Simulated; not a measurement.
# Ru2O4, PBE: a self-consistent calculation at fixed positions

Program: an electronic-structure code (development build), plane waves with its own PAW datasets. The cell is a known structure type with other elements put in, at an estimated volume. It was generated, and needn't be a real material.

## Input

Lengths are in Å, energies in eV and positions fractional. Keys for the starting density, mixing and convergence are left out.

```yaml
crystal:
  lattice:
    - [4.6509437, 0.0, 0.0]
    - [0.0, 4.6509437, 0.0]
    - [0.0, 0.0, 3.05730564]
  atoms:
    - { symbol: Ru, position: [0.0, 0.0, 0.0], spin: 4.0 }
    - { symbol: Ru, position: [0.5, 0.5, 0.5], spin: 4.0 }
    - { symbol: O, position: [0.304, 0.304, 0.0] }
    - { symbol: O, position: [0.696, 0.696, 0.0] }
    - { symbol: O, position: [0.804, 0.196, 0.5] }
    - { symbol: O, position: [0.196, 0.804, 0.5] }
kpoints:
  mp_grid: { grid: [4, 4, 6], shift: [0.5, 0.5, 0.0] }
magnetization:
  spin_polarized: true
scf:
  occupations: { method: fermi_dirac }
hamiltonian:
  pseudopotentials: { kind: paw }
  xc: pbe
basis:
  ecutwfc: 420
```

## Result

- Free energy: -14023.3435 eV per cell, -2337.2239 eV per atom (its zero depends on the PAW datasets)
- Energy extrapolated to zero smearing: -14023.2654 eV per cell
- Valence electrons: 56
- k-points at the start of the run: 12
- Spin: collinear, with every site's spin moment under 0.01 μB

Electrons near each atom are the smooth valence density's integral over a sphere (radii in Å: Ru 1.40, O 0.95). The spheres may overlap, only waves up to 11 Å⁻¹ are summed, and the values aren't ionic charges.

| Atom | Electrons |
|---|---|
| Ru 1 | 15.62 |
| Ru 2 | 15.62 |
| O 3 | 5.69 |
| O 4 | 5.69 |
| O 5 | 5.69 |
| O 6 | 5.69 |

Long-wave Fourier components of the smooth valence density, as its integral over the cell times exp(-iG·r), in electrons:

| h k l | d, Å | Re | Im |
|---|---|---|---|
| 1 1 0 | 3.289 | 22.4 | 0.00 |
| 1 -1 0 | 3.289 | 22.4 | 0.00 |
| 0 1 1 | 2.555 | 11.0 | 0.00 |
| 0 1 -1 | 2.555 | 11.0 | 0.00 |
| 1 0 1 | 2.555 | 11.0 | 0.00 |
| 1 0 -1 | 2.555 | 11.0 | 0.00 |
| 0 2 0 | 2.325 | 3.40 | 0.00 |
| 2 0 0 | 2.325 | 3.40 | 0.00 |
| 1 1 1 | 2.239 | -12.1 | 0.00 |
| 1 1 -1 | 2.239 | -12.1 | 0.00 |
| 1 -1 1 | 2.239 | 12.1 | 0.00 |
| 1 -1 -1 | 2.239 | 12.1 | 0.00 |
| 1 2 0 | 2.080 | 7.52 | 0.00 |
| 1 -2 0 | 2.080 | -7.52 | 0.00 |

This state isn't known to be the ground state.
